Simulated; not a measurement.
# O7As2Zn2, a composed functional: a self-consistent calculation at fixed positions

Program: an electronic-structure code (development build), plane waves with its own PAW datasets. The cell is a slab in vacuum. It was generated, and needn't be a real material.

## Input

Lengths are in Å, energies in eV and positions fractional. Keys for the starting density, mixing and convergence are left out.

```yaml
crystal:
  lattice:
    - [5.350653, 0.0, 0.0]
    - [0.747168, 4.704624, 0.0]
    - [0.0, 0.0, 14.081249]
  atoms:
    - { symbol: O, position: [0.985452, 0.331789, 0.086782] }
    - { symbol: O, position: [0.374686, 0.872198, 0.274544] }
    - { symbol: O, position: [0.789217, 0.777939, 0.168954] }
    - { symbol: O, position: [0.13517, 0.477991, 0.33705] }
    - { symbol: As, position: [0.210039, 0.107969, 0.027628] }
    - { symbol: As, position: [0.579672, 0.051818, 0.224391] }
    - { symbol: O, position: [0.31833, 0.791835, 0.099095] }
    - { symbol: O, position: [0.441341, 0.345143, 0.166304] }
    - { symbol: O, position: [0.756184, 0.171366, 0.30873] }
    - { symbol: Zn, position: [0.653348, 0.528837, 0.045288] }
    - { symbol: Zn, position: [0.176201, 0.628973, 0.199032] }
kpoints:
  mp_grid: { grid: [4, 4, 1], shift: [0.5, 0.5, 0.0] }
magnetization:
  spin_polarized: false
scf:
  occupations: { method: methfessel_paxton, width: 0.0481 }
  lower_state_search: "off"
hamiltonian:
  pseudopotentials: { kind: paw }
  xc: { exchange: slater, correlation: lyp }
basis:
  ecutwfc: 420
```

## Result

- Free energy: -19721.8416 eV per cell, -1792.8947 eV per atom (its zero depends on the PAW datasets)
- Energy extrapolated to zero smearing: -19721.8412 eV per cell
- Valence electrons: 96
- k-points at the start of the run: 8
- Spin: not polarised

Electrons near each atom are the smooth valence density's integral over a sphere (radii in Å: O 0.95, As 1.40, Zn 1.40). The spheres may overlap, only waves up to 11 Å⁻¹ are summed, and the values aren't ionic charges.

| Atom | Electrons |
|---|---|
| O 1 | 5.67 |
| O 2 | 5.68 |
| O 3 | 5.62 |
| O 4 | 5.13 |
| As 5 | 14.74 |
| As 6 | 16.79 |
| O 7 | 5.65 |
| O 8 | 5.76 |
| O 9 | 5.52 |
| Zn 10 | 11.12 |
| Zn 11 | 12.14 |

Long-wave Fourier components of the smooth valence density, as the integral over the cell of the density times exp(-iG·r), in electrons:

| h k l | d, Å | Re | Im |
|---|---|---|---|
| 0 0 1 | 14.081 | 41.0 | -64.8 |
| 0 0 2 | 7.041 | -13.3 | -31.0 |
| 1 0 0 | 5.284 | -9.82 | -10.6 |
| 1 0 1 | 4.947 | -7.52 | 2.66 |
| 1 0 -1 | 4.947 | 1.01 | -16.8 |
| 0 1 0 | 4.705 | 2.04 | -2.71 |
| 0 0 3 | 4.694 | 3.14 | -0.77 |
| 0 1 1 | 4.462 | 1.09 | -4.89 |
| 0 1 -1 | 4.462 | -3.79 | 0.76 |
| 1 0 2 | 4.226 | 6.31 | 1.13 |
| 1 0 -2 | 4.226 | 12.8 | -9.31 |
| 0 1 2 | 3.912 | -1.72 | -4.71 |
| 0 1 -2 | 3.912 | -12.3 | -11.8 |
| 1 1 0 | 3.824 | -6.00 | -2.27 |

This state isn't known to be the ground state.
